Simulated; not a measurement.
# YV2O8K3, PBE: a self-consistent calculation at fixed positions

Program: an electronic-structure code (development build), plane waves with its own PAW datasets. The cell is strained, with displaced atoms. It was generated, and needn't be a real material.

## Input

Lengths are in Å, energies in eV and positions fractional. Keys for the starting density, mixing and convergence are left out.

```yaml
crystal:
  lattice:
    - [6.0802115, -0.02125334, -0.04502718]
    - [-3.05851169, 5.19205685, -0.05797467]
    - [-0.058336, -0.12041027, 7.66011931]
  atoms:
    - { symbol: "Y", position: [0.97014627, 0.98552418, 0.50969864] }
    - { symbol: V, position: [0.68426498, 0.34668298, 0.74589027], spin: 2.0 }
    - { symbol: V, position: [0.3281357, 0.6764823, 0.2642596], spin: 2.0 }
    - { symbol: O, position: [0.66268319, 0.30864634, 0.95520391] }
    - { symbol: O, position: [0.36002857, 0.69345253, 0.0544386] }
    - { symbol: O, position: [0.31973045, 0.18395307, 0.67824323] }
    - { symbol: O, position: [0.81052447, 0.19318238, 0.69222357] }
    - { symbol: O, position: [0.82695471, 0.65790055, 0.67661132] }
    - { symbol: O, position: [0.17722889, 0.35878754, 0.3169096] }
    - { symbol: O, position: [0.18081114, 0.82948458, 0.31659921] }
    - { symbol: O, position: [0.65182666, 0.83694185, 0.32900767] }
    - { symbol: K, position: [0.65687629, 0.32426418, 0.29060504] }
    - { symbol: K, position: [0.32084939, 0.66700968, 0.70721883] }
    - { symbol: K, position: [0.0183181, 0.01187605, 0.00292877] }
kpoints:
  mp_grid: { grid: [4, 4, 3], shift: [0.0, 0.5, 0.0] }
magnetization:
  spin_polarized: true
scf:
  occupations: { method: fermi_dirac }
hamiltonian:
  pseudopotentials: { kind: paw }
  xc: pbe
basis:
  ecutwfc: 420
```

## Result

- Free energy: -18840.6574 eV per cell, -1345.7612 eV per atom (its zero depends on the PAW datasets)
- Energy extrapolated to zero smearing: -18840.6574 eV per cell
- Valence electrons: 112
- k-points at the start of the run: 24
- Spin: collinear, with every site's spin moment under 0.01 μB

Electrons near each atom are the smooth valence density's integral over a sphere (radii in Å: Y 1.40, V 1.40, O 0.95, K 1.40). The spheres may overlap, only waves up to 11 Å⁻¹ are summed, and the values aren't ionic charges.

| Atom | Electrons |
|---|---|
| Y 1 | 9.01 |
| V 2 | 15.43 |
| V 3 | 15.45 |
| O 4 | 5.73 |
| O 5 | 5.73 |
| O 6 | 5.63 |
| O 7 | 5.94 |
| O 8 | 5.77 |
| O 9 | 5.71 |
| O 10 | 5.80 |
| O 11 | 5.75 |
| K 12 | 7.84 |
| K 13 | 7.84 |
| K 14 | 7.79 |

Long-wave Fourier components of the smooth valence density, as its integral over the cell times exp(-iG·r), in electrons:

| h k l | d, Å | Re | Im |
|---|---|---|---|
| 0 0 1 | 7.657 | -10.5 | 0.18 |
| 1 -1 0 | 5.260 | -6.84 | 0.52 |
| 1 0 0 | 5.226 | -4.04 | 0.42 |
| 0 1 0 | 5.179 | -3.27 | 0.51 |
| 1 0 -1 | 4.376 | 13.6 | -3.39 |
| 0 1 -1 | 4.354 | -22.2 | -0.52 |
| 1 -1 1 | 4.341 | 12.3 | 0.14 |
| 1 -1 -1 | 4.330 | -24.0 | -2.45 |
| 1 0 1 | 4.260 | -24.6 | 1.94 |
| 0 1 1 | 4.229 | 15.1 | -4.02 |
| 0 0 2 | 3.828 | -28.1 | -0.05 |
| 1 0 -2 | 3.132 | 16.6 | 2.99 |
| 0 1 -2 | 3.126 | 17.8 | 0.52 |
| 1 -1 2 | 3.099 | 18.6 | -1.61 |

This state isn't known to be the ground state.
